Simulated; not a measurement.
# LuRu2Si2, PBEsol with spin-orbit coupling: a self-consistent calculation at fixed positions

Program: an electronic-structure code (development build), plane waves with its own PAW datasets. The cell matches entry 1521571 of the Crystallography Open Database, at 1.028 times its volume per atom.

## Input

Lengths are in Å, energies in eV and positions fractional. Keys for the starting density, mixing and convergence are left out.

```yaml
crystal:
  lattice:
    - [0.0, 4.168596, 0.0]
    - [4.168596, 0.0, 0.0]
    - [2.084298, 2.084298, -4.748325]
  atoms:
    - { symbol: Lu, position: [0.0, 0.0, 0.0] }
    - { symbol: Ru, position: [0.75, 0.25, 0.5] }
    - { symbol: Ru, position: [0.25, 0.75, 0.5] }
    - { symbol: Si, position: [0.278, 0.278, 0.444] }
    - { symbol: Si, position: [0.722, 0.722, 0.556] }
kpoints:
  mp_grid: { grid: [5, 5, 4], shift: [0.0, 0.0, 0.5] }
magnetization:
  noncollinear: true
  spin_orbit: true
scf:
  occupations: { method: fermi_dirac }
hamiltonian:
  pseudopotentials: { kind: paw_fr }
  xc: pbesol
basis:
  ecutwfc: 420
```

## Result

- Free energy: -27504.2812 eV per cell, -5500.8562 eV per atom (its zero depends on the PAW datasets)
- Energy extrapolated to zero smearing: -27504.2079 eV per cell
- Valence electrons: 65
- k-points at the start of the run: 30
- Spin: spinor wavefunctions, with every site's spin moment under 0.01 μB

Electrons near each atom are the smooth valence density's integral over a sphere (radii in Å: Lu 1.40, Ru 1.40, Si 1.40). The spheres may overlap, only waves up to 11 Å⁻¹ are summed, and the values aren't ionic charges.

| Atom | Electrons |
|---|---|
| Lu 1 | 22.89 |
| Ru 2 | 16.27 |
| Ru 3 | 16.27 |
| Si 4 | 5.38 |
| Si 5 | 5.38 |

Long-wave Fourier components of the smooth valence density, as its integral over the cell times exp(-iG·r), in electrons:

| h k l | d, Å | Re | Im |
|---|---|---|---|
| 0 0 1 | 4.748 | -9.53 | 0.00 |
| 0 1 0 | 3.817 | 18.7 | 0.00 |
| 0 1 1 | 3.817 | 18.7 | 0.00 |
| 1 0 0 | 3.817 | 18.7 | 0.00 |
| 1 0 1 | 3.817 | 18.7 | 0.00 |
| 1 1 1 | 2.948 | -0.16 | 0.00 |
| 1 -1 0 | 2.948 | -0.16 | 0.00 |
| 0 1 2 | 2.521 | 15.8 | 0.00 |
| 0 1 -1 | 2.521 | 15.8 | 0.00 |
| 1 0 2 | 2.521 | 15.8 | 0.00 |
| 1 0 -1 | 2.521 | 15.8 | 0.00 |
| 1 1 0 | 2.504 | 30.2 | 0.00 |
| 1 1 2 | 2.504 | 30.2 | 0.00 |
| 1 -1 1 | 2.504 | 30.2 | 0.00 |

This state isn't known to be the ground state.
